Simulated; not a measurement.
# S2Ce2F2, a composed functional: a self-consistent calculation at fixed positions

Program: an electronic-structure code (development build), plane waves with its own PAW datasets. The cell matches entry 1532162 of the Crystallography Open Database, at 0.979 times its volume per atom.

## Input

Lengths are in Å, energies in eV and positions fractional. Keys for the starting density, mixing and convergence are left out.

```yaml
crystal:
  lattice:
    - [3.973546, 0.0, 0.0]
    - [0.0, 3.973546, 0.0]
    - [0.0, 0.0, 6.91371]
  atoms:
    - { symbol: S, position: [0.25, 0.25, 0.6493] }
    - { symbol: S, position: [0.75, 0.75, 0.3507] }
    - { symbol: Ce, position: [0.25, 0.25, 0.22921], spin: 1.0 }
    - { symbol: Ce, position: [0.75, 0.75, 0.77079], spin: 1.0 }
    - { symbol: F, position: [0.75, 0.25, 0.0] }
    - { symbol: F, position: [0.25, 0.75, 0.0] }
kpoints:
  mp_grid: { grid: [5, 5, 3], shift: [0, 0, 0] }
magnetization:
  spin_polarized: true
scf:
  occupations: { method: fermi_dirac }
hamiltonian:
  pseudopotentials: { kind: paw }
  xc:
    exchange: hjs_pbesol
    correlation: pbesol
    exx: { coeff: 0.288, omega: 0.18 }
basis:
  ecutwfc: 420
```

## Result

- Free energy: -16436.0938 eV per cell, -2739.3490 eV per atom (its zero depends on the PAW datasets)
- Energy extrapolated to zero smearing: -16436.0938 eV per cell
- Valence electrons: 50
- k-points at the start of the run: 12
- Spin: collinear
- Total spin moment of the cell: about 2.0 μB

Electrons near each atom are the smooth valence density's integral over a sphere (radii in Å: S 1.32, Ce 1.40, F 0.96). The spheres may overlap, only waves up to 11 Å⁻¹ are summed, and the values aren't ionic charges. The spin moments are the program's own, from other spheres that don't overlap.

| Atom | Electrons | Spin moment, μB |
|---|---|---|
| S 1 | 5.45 | -0.01 |
| S 2 | 5.45 | -0.01 |
| Ce 3 | 9.18 | 0.96 |
| Ce 4 | 9.18 | 0.96 |
| F 5 | 6.76 | 0.00 |
| F 6 | 6.76 | 0.00 |

Long-wave Fourier components of the smooth valence density, as its integral over the cell times exp(-iG·r), in electrons:

| h k l | d, Å | Re | Im |
|---|---|---|---|
| 0 0 1 | 6.914 | 9.67 | 0.00 |
| 0 0 2 | 3.457 | -1.21 | 0.00 |
| 0 1 1 | 3.445 | -5.69 | 0.00 |
| 0 1 -1 | 3.445 | 5.69 | 0.00 |
| 1 0 1 | 3.445 | -5.69 | 0.00 |
| 1 0 -1 | 3.445 | 5.69 | 0.00 |
| 1 1 0 | 2.810 | -2.30 | 0.00 |
| 1 -1 0 | 2.810 | 2.30 | 0.00 |
| 0 1 2 | 2.608 | -5.64 | 0.00 |
| 0 1 -2 | 2.608 | 5.64 | 0.00 |
| 1 0 2 | 2.608 | -5.64 | 0.00 |
| 1 0 -2 | 2.608 | 5.64 | 0.00 |
| 1 1 1 | 2.603 | 11.6 | 0.00 |
| 1 1 -1 | 2.603 | 11.6 | 0.00 |

This state isn't known to be the ground state. An open f shell has many self-consistent states, and a run often ends in a higher one.
